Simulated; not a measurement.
# Os2As4, HSE06: a self-consistent calculation at fixed positions

Program: an electronic-structure code (development build), plane waves with its own PAW datasets. The cell matches entry 9009917 of the Crystallography Open Database, at 1.037 times its volume per atom.

## Input

Lengths are in Å, energies in eV and positions fractional. Keys for the starting density, mixing and convergence are left out.

```yaml
crystal:
  lattice:
    - [5.476666, 0.0, 0.0]
    - [0.0, 6.264541, 0.0]
    - [0.0, 0.0, 3.048979]
  atoms:
    - { symbol: Os, position: [0.0, 0.0, 0.0], spin: 2.0 }
    - { symbol: Os, position: [0.5, 0.5, 0.5], spin: 2.0 }
    - { symbol: As, position: [0.1701, 0.3671, 0.0] }
    - { symbol: As, position: [0.8299, 0.6329, 0.0] }
    - { symbol: As, position: [0.6701, 0.1329, 0.5] }
    - { symbol: As, position: [0.3299, 0.8671, 0.5] }
kpoints:
  mp_grid: { grid: [2, 2, 4], shift: [0, 0, 0] }
magnetization:
  spin_polarized: true
scf:
  occupations: { method: fermi_dirac }
hamiltonian:
  pseudopotentials: { kind: paw }
  xc: hse06
basis:
  ecutwfc: 420
```

## Result

The hybrid ran on the mesh above. Its free energy and density were then corrected to a 4×3×6 mesh, by adding the change that a PBE run showed between the two meshes.

- Free energy: -42202.9250 eV per cell, -7033.8208 eV per atom (its zero depends on the PAW datasets)
- Valence electrons: 92
- k-points at the start of the run: 12
- Spin: collinear, with every site's spin moment under 0.01 μB

Electrons near each atom are the smooth valence density's integral over a sphere (radii in Å: Os 1.40, As 1.40). The spheres may overlap, only waves up to 11 Å⁻¹ are summed, and the values aren't ionic charges.

| Atom | Electrons |
|---|---|
| Os 1 | 15.06 |
| Os 2 | 15.06 |
| As 3 | 14.29 |
| As 4 | 14.29 |
| As 5 | 14.29 |
| As 6 | 14.29 |

Long-wave Fourier components of the smooth valence density, as its integral over the cell times exp(-iG·r), in electrons:

| h k l | d, Å | Re | Im |
|---|---|---|---|
| 1 1 0 | 4.123 | 8.13 | 0.00 |
| 1 -1 0 | 4.123 | 8.13 | 0.00 |
| 0 2 0 | 3.132 | 14.8 | 0.00 |
| 0 1 1 | 2.741 | -8.75 | 0.00 |
| 0 1 -1 | 2.741 | -8.75 | 0.00 |
| 2 0 0 | 2.738 | -3.87 | 0.00 |
| 1 2 0 | 2.719 | 32.4 | 0.00 |
| 1 -2 0 | 2.719 | -32.4 | 0.00 |
| 1 0 1 | 2.664 | 33.8 | 0.00 |
| 1 0 -1 | 2.664 | 33.8 | 0.00 |
| 2 1 0 | 2.509 | -22.0 | 0.00 |
| 2 -1 0 | 2.509 | 22.0 | 0.00 |
| 1 1 1 | 2.451 | -22.4 | 0.00 |
| 1 1 -1 | 2.451 | -22.4 | 0.00 |

This state isn't known to be the ground state.
